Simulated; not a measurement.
# Rb2S10W2C2, a composed functional: a self-consistent calculation at fixed positions

Program: an electronic-structure code (development build), plane waves with its own PAW datasets. The cell is a known structure type with other elements put in, then strained and with its atoms displaced. It was generated, and needn't be a real material.

## Input

Lengths are in Å, energies in eV and positions fractional. Keys for the starting density, mixing and convergence are left out.

```yaml
crystal:
  lattice:
    - [2.976678, 5.091868, 0.030291]
    - [-2.864816, 5.027285, 0.020137]
    - [0.020744, 0.059481, 12.242663]
  atoms:
    - { symbol: Rb, position: [0.990733, 0.002282, 0.992852] }
    - { symbol: Rb, position: [0.986163, 0.025488, 0.50528] }
    - { symbol: S, position: [0.317729, 0.348035, 0.434857] }
    - { symbol: S, position: [0.664689, 0.660634, 0.932947] }
    - { symbol: S, position: [0.337489, 0.322638, 0.068312] }
    - { symbol: S, position: [0.661183, 0.65204, 0.564846] }
    - { symbol: W, position: [0.328311, 0.328691, 0.244729] }
    - { symbol: W, position: [0.668994, 0.666413, 0.748397] }
    - { symbol: S, position: [0.819034, 0.806224, 0.24759] }
    - { symbol: S, position: [0.183646, 0.631108, 0.751227] }
    - { symbol: S, position: [0.389654, 0.818429, 0.244597] }
    - { symbol: S, position: [0.190036, 0.188701, 0.748446] }
    - { symbol: S, position: [0.80799, 0.383695, 0.250395] }
    - { symbol: S, position: [0.625064, 0.198262, 0.747473] }
    - { symbol: C, position: [0.675098, 0.659074, 0.252369] }
    - { symbol: C, position: [0.34293, 0.339658, 0.744946] }
kpoints:
  mp_grid: { grid: [4, 4, 2], shift: [0.0, 0.0, 0.0] }
magnetization:
  spin_polarized: false
scf:
  occupations: { method: methfessel_paxton, width: 0.0187 }
  lower_state_search: "off"
hamiltonian:
  pseudopotentials: { kind: paw }
  xc:
    exchange: { pbe: { weight: 1.0, kappa: 0.459, mu: 0.1224 } }
    correlation: pbesol
total_charge: -2
basis:
  ecutwfc: 420
```

## Result

- Free energy: -36225.3575 eV per cell, -2264.0848 eV per atom (its zero depends on the PAW datasets)
- Energy extrapolated to zero smearing: -36225.3572 eV per cell
- Valence electrons: 116
- k-points at the start of the run: 20
- Spin: not polarised

Electrons near each atom are the smooth valence density's integral over a sphere (radii in Å: Rb 1.40, S 1.32, W 1.40, C 1.06). The spheres may overlap, only waves up to 11 Å⁻¹ are summed, and the values aren't ionic charges.

| Atom | Electrons |
|---|---|
| Rb 1 | 7.47 |
| Rb 2 | 7.47 |
| S 3 | 5.31 |
| S 4 | 5.37 |
| S 5 | 5.47 |
| S 6 | 5.37 |
| W 7 | 12.42 |
| W 8 | 12.38 |
| S 9 | 6.15 |
| S 10 | 6.15 |
| S 11 | 6.17 |
| S 12 | 5.97 |
| S 13 | 6.38 |
| S 14 | 6.21 |
| C 15 | 5.76 |
| C 16 | 5.49 |

Long-wave Fourier components of the smooth valence density, as its integral over the cell times exp(-iG·r), in electrons:

| h k l | d, Å | Re | Im |
|---|---|---|---|
| 0 0 1 | 12.242 | 0.18 | 0.61 |
| 0 0 2 | 6.121 | -32.0 | -1.60 |
| 1 0 0 | 5.107 | -9.53 | 1.06 |
| 1 1 0 | 5.059 | -10.1 | -1.10 |
| 0 1 0 | 5.010 | -10.8 | -1.33 |
| 1 0 1 | 4.726 | -9.57 | -0.17 |
| 1 0 -1 | 4.700 | 8.72 | -0.42 |
| 1 1 1 | 4.691 | 8.11 | 3.42 |
| 1 1 -1 | 4.659 | -8.95 | -1.44 |
| 0 1 1 | 4.640 | -8.15 | 0.80 |
| 0 1 -1 | 4.634 | 9.77 | 0.64 |
| 0 0 3 | 4.081 | -1.01 | 1.29 |
| 1 0 2 | 3.937 | 16.9 | 1.52 |
| 1 1 2 | 3.918 | 19.0 | 0.46 |

This state isn't known to be the ground state.
